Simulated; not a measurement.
# CdSm, a composed functional: a self-consistent calculation at fixed positions

Program: an electronic-structure code (development build), plane waves with its own PAW datasets. The cell is a known structure type with other elements put in, at an estimated volume. It was generated, and needn't be a real material.

## Input

Lengths are in Å, energies in eV and positions fractional. Keys for the starting density, mixing and convergence are left out.

```yaml
crystal:
  lattice:
    - [0.0, 3.134039, 3.134039]
    - [3.134039, 0.0, 3.134039]
    - [3.134039, 3.134039, 0.0]
  atoms:
    - { symbol: Cd, position: [0.0, 0.0, 0.0] }
    - { symbol: Sm, position: [0.5, 0.5, 0.5] }
kpoints:
  mp_grid: { grid: [3, 3, 3], shift: [0, 0, 0] }
magnetization:
  spin_polarized: false
scf:
  occupations: { method: fermi_dirac }
hamiltonian:
  pseudopotentials: { kind: paw }
  xc:
    exchange: pbe
    correlation: pbe
    exx: { coeff: 0.438, omega: 0.133 }
basis:
  ecutwfc: 420
```

## Result

The hybrid ran on the mesh above. Its free energy and density were then corrected to a 5×5×5 mesh, by adding the change that a PBE run showed between the two meshes.

- Free energy: -16502.9219 eV per cell, -8251.4610 eV per atom (its zero depends on the PAW datasets)
- Valence electrons: 36
- Spin: not polarised

Electrons near each atom are the smooth valence density's integral over a sphere (radii in Å: Cd 1.40, Sm 1.40). The spheres may overlap, only waves up to 11 Å⁻¹ are summed, and the values aren't ionic charges.

| Atom | Electrons |
|---|---|
| Cd 1 | 18.85 |
| Sm 2 | 13.82 |

Long-wave Fourier components of the smooth valence density, as its integral over the cell times exp(-iG·r), in electrons:

| h k l | d, Å | Re | Im |
|---|---|---|---|
| 0 0 1 | 3.619 | 4.78 | 0.00 |
| 0 1 0 | 3.619 | 4.78 | 0.00 |
| 1 0 0 | 3.619 | 4.77 | 0.00 |
| 1 1 1 | 3.619 | 4.77 | 0.00 |
| 0 1 1 | 3.134 | 22.9 | 0.00 |
| 1 0 1 | 3.134 | 23.0 | 0.00 |
| 1 1 0 | 3.134 | 23.0 | 0.00 |
| 0 1 -1 | 2.216 | 16.7 | 0.00 |
| 1 0 -1 | 2.216 | 16.7 | 0.00 |
| 1 1 2 | 2.216 | 16.7 | 0.00 |
| 1 2 1 | 2.216 | 16.7 | 0.00 |
| 1 -1 0 | 2.216 | 16.7 | 0.00 |
| 2 1 1 | 2.216 | 16.7 | 0.00 |
| 1 1 -1 | 1.890 | 3.80 | 0.00 |

A later search on this cell and these settings reached a state 245 meV per atom lower, so the state above isn't the ground state.
